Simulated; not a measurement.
# Zn2O2CaP2Hg, HSE06: a self-consistent calculation at fixed positions

Program: an electronic-structure code (development build), plane waves with its own PAW datasets. The cell is a crystal's, with a point defect. It was generated, and needn't be a real material.

## Input

Lengths are in Å, energies in eV and positions fractional. Keys for the starting density, mixing and convergence are left out.

```yaml
crystal:
  lattice:
    - [2.730535, 4.767422, 0.002525]
    - [-2.764818, 4.787216, -0.001207]
    - [0.005527, 0.001127, 8.237996]
  atoms:
    - { symbol: Zn, position: [0.670181, 0.650767, 0.707078] }
    - { symbol: Zn, position: [0.338913, 0.317573, 0.305128] }
    - { symbol: O, position: [0.633768, 0.655608, 0.451088] }
    - { symbol: O, position: [0.358956, 0.342981, 0.578331] }
    - { symbol: Ca, position: [0.975279, 0.019673, 0.004663] }
    - { symbol: P, position: [0.695437, 0.672757, 0.253555] }
    - { symbol: P, position: [0.319045, 0.339246, 0.751455] }
    - { symbol: Hg, position: [0.075128, 0.875813, 0.506559] }
kpoints:
  mp_grid: { grid: [2, 2, 1], shift: [0, 0, 0] }
magnetization:
  spin_polarized: false
scf:
  occupations: { method: fermi_dirac, width: 0.0146 }
hamiltonian:
  pseudopotentials: { kind: paw }
  xc: hse06
total_charge: 1
basis:
  ecutwfc: 420
```

## Result

The hybrid ran on the mesh above. Its free energy and density were then corrected to a 4×4×3 mesh, by adding the change that a PBE run showed between the two meshes.

- Free energy: -24918.7511 eV per cell, -3114.8439 eV per atom (its zero depends on the PAW datasets)
- Valence electrons: 75
- k-points at the start of the run: 4
- Spin: not polarised

Electrons near each atom are the smooth valence density's integral over a sphere (radii in Å: Zn 1.40, O 0.95, Ca 1.40, P 1.39, Hg 1.40). The spheres may overlap, only waves up to 11 Å⁻¹ are summed, and the values aren't ionic charges.

| Atom | Electrons |
|---|---|
| Zn 1 | 10.76 |
| Zn 2 | 10.68 |
| O 3 | 5.68 |
| O 4 | 5.92 |
| Ca 5 | 8.07 |
| P 6 | 4.67 |
| P 7 | 5.78 |
| Hg 8 | 18.43 |

Long-wave Fourier components of the smooth valence density, as its integral over the cell times exp(-iG·r), in electrons:

| h k l | d, Å | Re | Im |
|---|---|---|---|
| 0 0 1 | 8.238 | -27.4 | 1.76 |
| 0 1 0 | 4.778 | -0.40 | 9.74 |
| 1 1 0 | 4.777 | 6.06 | 4.69 |
| 1 0 0 | 4.749 | 2.12 | -5.93 |
| 0 1 -1 | 4.135 | 11.9 | -9.05 |
| 1 1 1 | 4.133 | 5.12 | -2.88 |
| 1 1 -1 | 4.132 | -10.1 | -5.83 |
| 0 1 1 | 4.131 | -4.47 | -13.2 |
| 0 0 2 | 4.119 | 7.82 | -1.55 |
| 1 0 1 | 4.117 | -5.39 | 8.26 |
| 1 0 -1 | 4.112 | 9.33 | 8.28 |
| 0 1 -2 | 3.122 | 16.2 | 9.53 |
| 1 1 2 | 3.120 | 23.5 | 1.75 |
| 1 1 -2 | 3.119 | 27.4 | 5.83 |

This state isn't known to be the ground state.
